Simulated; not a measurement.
# Th8Ni8, r2SCAN: a self-consistent calculation at fixed positions

Program: an electronic-structure code (development build), plane waves with its own PAW datasets. The cell matches entry 2020033 of the Crystallography Open Database, at 1.006 times its volume per atom.

## Input

Lengths are in Å, energies in eV and positions fractional. Keys for the starting density, mixing and convergence are left out.

```yaml
crystal:
  lattice:
    - [14.174206, 0.0, 0.0]
    - [0.0, 4.294546, 0.0]
    - [0.0, 0.0, 5.713369]
  atoms:
    - { symbol: Th, position: [0.2847, 0.25, 0.5366] }
    - { symbol: Th, position: [0.2153, 0.75, 0.0366] }
    - { symbol: Th, position: [0.7847, 0.25, 0.9634] }
    - { symbol: Th, position: [0.7153, 0.75, 0.4634] }
    - { symbol: Ni, position: [0.105, 0.25, 0.256] }
    - { symbol: Ni, position: [0.395, 0.75, 0.756] }
    - { symbol: Ni, position: [0.605, 0.25, 0.244] }
    - { symbol: Ni, position: [0.895, 0.75, 0.744] }
    - { symbol: Th, position: [0.0344, 0.25, 0.7479] }
    - { symbol: Th, position: [0.4656, 0.75, 0.2479] }
    - { symbol: Th, position: [0.5344, 0.25, 0.7521] }
    - { symbol: Th, position: [0.9656, 0.75, 0.2521] }
    - { symbol: Ni, position: [0.3543, 0.25, 0.031] }
    - { symbol: Ni, position: [0.1457, 0.75, 0.531] }
    - { symbol: Ni, position: [0.8543, 0.25, 0.469] }
    - { symbol: Ni, position: [0.6457, 0.75, 0.969] }
kpoints:
  mp_grid: { grid: [2, 4, 3], shift: [0.0, 0.0, 0.0] }
magnetization:
  spin_polarized: false
scf:
  occupations: { method: fermi_dirac }
  lower_state_search: "off"
hamiltonian:
  pseudopotentials: { kind: paw }
  xc: r2scan
basis:
  ecutwfc: 500
```

## Result

- Free energy: -152725.0975 eV per cell, -9545.3186 eV per atom (its zero depends on the PAW datasets)
- Energy extrapolated to zero smearing: -152724.8647 eV per cell
- Valence electrons: 240
- k-points at the start of the run: 12
- Spin: not polarised

Electrons near each atom are the smooth valence density's integral over a sphere (radii in Å: Th 1.40, Ni 1.38). The spheres may overlap, only waves up to 11 Å⁻¹ are summed, and the values aren't ionic charges.

| Atom | Electrons |
|---|---|
| Th 1 | 8.57 |
| Th 2 | 8.57 |
| Th 3 | 8.57 |
| Th 4 | 8.57 |
| Ni 5 | 17.78 |
| Ni 6 | 17.78 |
| Ni 7 | 17.78 |
| Ni 8 | 17.78 |
| Th 9 | 8.57 |
| Th 10 | 8.57 |
| Th 11 | 8.57 |
| Th 12 | 8.57 |
| Ni 13 | 17.78 |
| Ni 14 | 17.78 |
| Ni 15 | 17.78 |
| Ni 16 | 17.78 |

Long-wave Fourier components of the smooth valence density, as its integral over the cell times exp(-iG·r), in electrons:

| h k l | d, Å | Re | Im |
|---|---|---|---|
| 2 0 0 | 7.087 | -0.52 | 0.00 |
| 1 0 1 | 5.299 | -34.8 | 0.00 |
| 1 0 -1 | 5.299 | -34.8 | 0.00 |
| 2 0 1 | 4.448 | -40.4 | 0.00 |
| 2 0 -1 | 4.448 | 40.4 | 0.00 |
| 2 1 0 | 3.673 | -0.07 | 0.00 |
| 2 -1 0 | 3.673 | 0.07 | 0.00 |
| 3 0 1 | 3.641 | 41.8 | 0.00 |
| 3 0 -1 | 3.641 | 41.8 | 0.00 |
| 4 0 0 | 3.544 | -76.1 | 0.00 |
| 0 1 1 | 3.433 | -45.5 | 0.00 |
| 0 1 -1 | 3.433 | 45.5 | 0.00 |
| 1 1 1 | 3.336 | -25.7 | 0.00 |
| 1 1 -1 | 3.336 | -25.7 | 0.00 |

This state isn't known to be the ground state.
